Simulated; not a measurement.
# Br4O4Sc4, a composed functional: a self-consistent calculation at fixed positions

Program: an electronic-structure code (development build), plane waves with its own PAW datasets. The cell is strained, with displaced atoms. It was generated, and needn't be a real material.

## Input

Lengths are in Å, energies in eV and positions fractional. Keys for the starting density, mixing and convergence are left out.

```yaml
crystal:
  lattice:
    - [7.018571, 0.045591, 0.131017]
    - [0.025388, 3.949076, -0.003625]
    - [0.16052, -0.007977, 8.357291]
  atoms:
    - { symbol: Br, position: [0.131967, 0.246759, 0.170128] }
    - { symbol: Br, position: [0.629257, 0.250755, 0.165304] }
    - { symbol: Br, position: [0.37582, 0.733898, 0.842124] }
    - { symbol: Br, position: [0.871893, 0.767623, 0.831405] }
    - { symbol: O, position: [0.390477, 0.743816, 0.463169] }
    - { symbol: O, position: [0.871559, 0.763397, 0.462925] }
    - { symbol: O, position: [0.126239, 0.261915, 0.531883] }
    - { symbol: O, position: [0.634332, 0.247129, 0.531833] }
    - { symbol: Sc, position: [0.380265, 0.251114, 0.404113] }
    - { symbol: Sc, position: [0.873267, 0.254209, 0.398035] }
    - { symbol: Sc, position: [0.132485, 0.750491, 0.602025] }
    - { symbol: Sc, position: [0.627482, 0.736682, 0.607531] }
kpoints:
  mp_grid: { grid: [3, 5, 2], shift: [0.5, 0.5, 0.0] }
magnetization:
  spin_polarized: false
scf:
  occupations: { method: fermi_dirac, width: 0.0134 }
  lower_state_search: "off"
hamiltonian:
  pseudopotentials: { kind: paw }
  xc: { exchange: { slater: 0.53, pbe: 0.47 }, correlation: pbe }
basis:
  ecutwfc: 420
```

## Result

- Free energy: -21506.8113 eV per cell, -1792.2343 eV per atom (its zero depends on the PAW datasets)
- Energy extrapolated to zero smearing: -21506.8113 eV per cell
- Valence electrons: 96
- k-points at the start of the run: 16
- Spin: not polarised

Electrons near each atom are the smooth valence density's integral over a sphere (radii in Å: Br 1.40, O 0.95, Sc 1.40). The spheres may overlap, only waves up to 11 Å⁻¹ are summed, and the values aren't ionic charges.

| Atom | Electrons |
|---|---|
| Br 1 | 6.11 |
| Br 2 | 6.11 |
| Br 3 | 6.10 |
| Br 4 | 6.12 |
| O 5 | 5.75 |
| O 6 | 5.74 |
| O 7 | 5.75 |
| O 8 | 5.77 |
| Sc 9 | 10.14 |
| Sc 10 | 10.18 |
| Sc 11 | 9.97 |
| Sc 12 | 10.10 |

Long-wave Fourier components of the smooth valence density, as the integral over the cell of the density times exp(-iG·r), in electrons:

| h k l | d, Å | Re | Im |
|---|---|---|---|
| 0 0 1 | 8.353 | -41.9 | -0.01 |
| 1 0 0 | 7.014 | -0.94 | 0.86 |
| 1 0 1 | 5.475 | 0.28 | -0.73 |
| 1 0 -1 | 5.274 | 0.20 | -0.46 |
| 0 0 2 | 4.176 | 19.2 | 0.51 |
| 0 1 0 | 3.949 | -0.83 | -0.09 |
| 1 0 2 | 3.650 | -1.12 | -0.50 |
| 0 1 -1 | 3.573 | 26.5 | 0.89 |
| 0 1 1 | 3.567 | -25.0 | 0.22 |
| 1 0 -2 | 3.530 | -0.37 | -0.12 |
| 2 0 0 | 3.507 | -1.09 | -0.02 |
| 1 1 0 | 3.460 | 1.07 | 0.16 |
| 1 -1 0 | 3.422 | 1.00 | 1.22 |
| 2 0 1 | 3.278 | 8.55 | -0.69 |

This state isn't known to be the ground state.
